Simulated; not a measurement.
# Ni3GeO7, a composed functional: a self-consistent calculation at fixed positions

Program: an electronic-structure code (development build), plane waves with its own PAW datasets. The cell is a known structure type with other elements put in, at an estimated volume. It was generated, and needn't be a real material.

## Input

Lengths are in Å, energies in eV and positions fractional. Keys for the starting density, mixing and convergence are left out.

```yaml
crystal:
  lattice:
    - [3.73764344, 2.15792607, 2.12581642]
    - [-3.73764344, 2.15792607, 2.12581642]
    - [0.0, -4.31586223, 2.12581642]
  atoms:
    - { symbol: Ni, position: [0.54154, 0.15132, 0.54154] }
    - { symbol: Ni, position: [0.54154, 0.54154, 0.15132] }
    - { symbol: Ni, position: [0.15132, 0.54154, 0.54154] }
    - { symbol: Ge, position: [0.0, 0.0, 0.0] }
    - { symbol: O, position: [0.234, 0.234, 0.234] }
    - { symbol: O, position: [0.3898, 0.7683, 0.3898] }
    - { symbol: O, position: [0.3898, 0.3898, 0.7683] }
    - { symbol: O, position: [0.7683, 0.3898, 0.3898] }
    - { symbol: O, position: [0.8332, 0.1523, 0.8332] }
    - { symbol: O, position: [0.8332, 0.8332, 0.1523] }
    - { symbol: O, position: [0.1523, 0.8332, 0.8332] }
kpoints:
  mp_grid: { grid: [4, 4, 4], shift: [0.0, 0.0, 0.0] }
magnetization:
  spin_polarized: false
scf:
  occupations: { method: fermi_dirac }
  lower_state_search: "off"
hamiltonian:
  pseudopotentials: { kind: paw }
  xc: { exchange: { rpw86: 0.87, pbe: 0.13 }, correlation: vwn5 }
basis:
  ecutwfc: 420
```

## Result

- Free energy: -26082.0791 eV per cell, -2371.0981 eV per atom (its zero depends on the PAW datasets)
- Energy extrapolated to zero smearing: -26081.9832 eV per cell
- Valence electrons: 110
- k-points at the start of the run: 13
- Spin: not polarised

Electrons near each atom are the smooth valence density's integral over a sphere (radii in Å: Ni 1.38, Ge 1.40, O 0.95). The spheres may overlap, only waves up to 11 Å⁻¹ are summed, and the values aren't ionic charges.

| Atom | Electrons |
|---|---|
| Ni 1 | 19.26 |
| Ni 2 | 19.26 |
| Ni 3 | 19.26 |
| Ge 4 | 20.82 |
| O 5 | 6.11 |
| O 6 | 5.80 |
| O 7 | 5.80 |
| O 8 | 5.80 |
| O 9 | 6.24 |
| O 10 | 6.24 |
| O 11 | 6.24 |

Long-wave Fourier components of the smooth valence density, as its integral over the cell times exp(-iG·r), in electrons:

| h k l | d, Å | Re | Im |
|---|---|---|---|
| 0 1 0 | 4.543 | -8.01 | -6.44 |
| 0 0 1 | 4.543 | -8.01 | -6.44 |
| 1 0 0 | 4.543 | -8.01 | -6.44 |
| 1 0 -1 | 3.738 | 6.18 | 0.00 |
| 1 -1 0 | 3.738 | 6.18 | 0.00 |
| 0 1 -1 | 3.738 | 6.18 | 0.00 |
| 1 1 -1 | 2.886 | 43.0 | -18.9 |
| 1 -1 1 | 2.886 | 43.0 | -18.9 |
| 1 -1 -1 | 2.886 | 43.0 | 18.9 |
| 0 1 1 | 2.861 | 19.3 | 18.8 |
| 1 0 1 | 2.861 | 19.3 | 18.8 |
| 1 1 0 | 2.861 | 19.3 | 18.8 |
| 1 -2 0 | 2.284 | 6.14 | -13.1 |
| 0 1 -2 | 2.284 | 6.14 | -13.1 |

This state isn't known to be the ground state.
